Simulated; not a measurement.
# Hg2GeS4, ωPBEh: a self-consistent calculation at fixed positions

Program: an electronic-structure code (development build), plane waves with its own PAW datasets. The cell is a known structure type with other elements put in, then strained and with its atoms displaced. It was generated, and needn't be a real material.

## Input

Lengths are in Å, energies in eV and positions fractional. Keys for the starting density, mixing and convergence are left out.

```yaml
crystal:
  lattice:
    - [0.00773, 5.524589, -0.008187]
    - [5.508815, 0.00773, -0.00435]
    - [2.762585, 2.774275, -5.446523]
  atoms:
    - { symbol: Hg, position: [0.743575, 0.25228, 0.502201] }
    - { symbol: Hg, position: [0.495743, 0.493639, 0.001137] }
    - { symbol: Ge, position: [0.250622, 0.755429, 0.495538] }
    - { symbol: S, position: [0.122007, 0.683201, 0.229291] }
    - { symbol: S, position: [0.307039, 0.352507, 0.76629] }
    - { symbol: S, position: [0.642986, 0.090272, 0.231415] }
    - { symbol: S, position: [0.916544, 0.878604, 0.777794] }
kpoints:
  mp_grid: { grid: [2, 2, 2], shift: [0, 0, 0] }
magnetization:
  spin_polarized: false
scf:
  occupations: { method: fermi_dirac, width: 0.0132 }
hamiltonian:
  pseudopotentials: { kind: paw }
  xc: wpbeh
total_charge: 2
basis:
  ecutwfc: 420
```

## Result

The hybrid ran on the mesh above. Its free energy and density were then corrected to a 4×4×4 mesh, by adding the change that a PBE run showed between the two meshes.

- Free energy: -35532.4796 eV per cell, -5076.0685 eV per atom (its zero depends on the PAW datasets)
- Valence electrons: 76
- k-points at the start of the run: 8
- Spin: not polarised

Electrons near each atom are the smooth valence density's integral over a sphere (radii in Å: Hg 1.40, Ge 1.40, S 1.32). The spheres may overlap, only waves up to 11 Å⁻¹ are summed, and the values aren't ionic charges.

| Atom | Electrons |
|---|---|
| Hg 1 | 18.41 |
| Hg 2 | 18.46 |
| Ge 3 | 12.83 |
| S 4 | 5.05 |
| S 5 | 5.04 |
| S 6 | 5.08 |
| S 7 | 5.00 |

Long-wave Fourier components of the smooth valence density, as its integral over the cell times exp(-iG·r), in electrons:

| h k l | d, Å | Re | Im |
|---|---|---|---|
| 0 0 1 | 5.440 | -9.64 | -0.26 |
| 1 0 1 | 4.932 | -13.4 | -3.31 |
| 1 0 0 | 4.920 | -14.4 | 2.77 |
| 0 1 1 | 4.918 | -13.4 | 3.22 |
| 0 1 0 | 4.912 | -13.8 | -4.22 |
| 1 1 1 | 3.906 | -10.2 | 0.80 |
| 1 -1 0 | 3.895 | -10.5 | -1.35 |
| 1 1 2 | 3.178 | 35.9 | -9.44 |
| 1 -1 1 | 3.169 | 35.6 | 11.2 |
| 1 1 0 | 3.168 | 35.7 | 11.2 |
| 1 -1 -1 | 3.166 | 36.1 | -9.64 |
| 1 0 2 | 3.036 | -13.6 | 4.26 |
| 0 1 2 | 3.031 | -14.5 | -3.84 |
| 1 0 -1 | 3.028 | -12.5 | -4.49 |

This state isn't known to be the ground state.
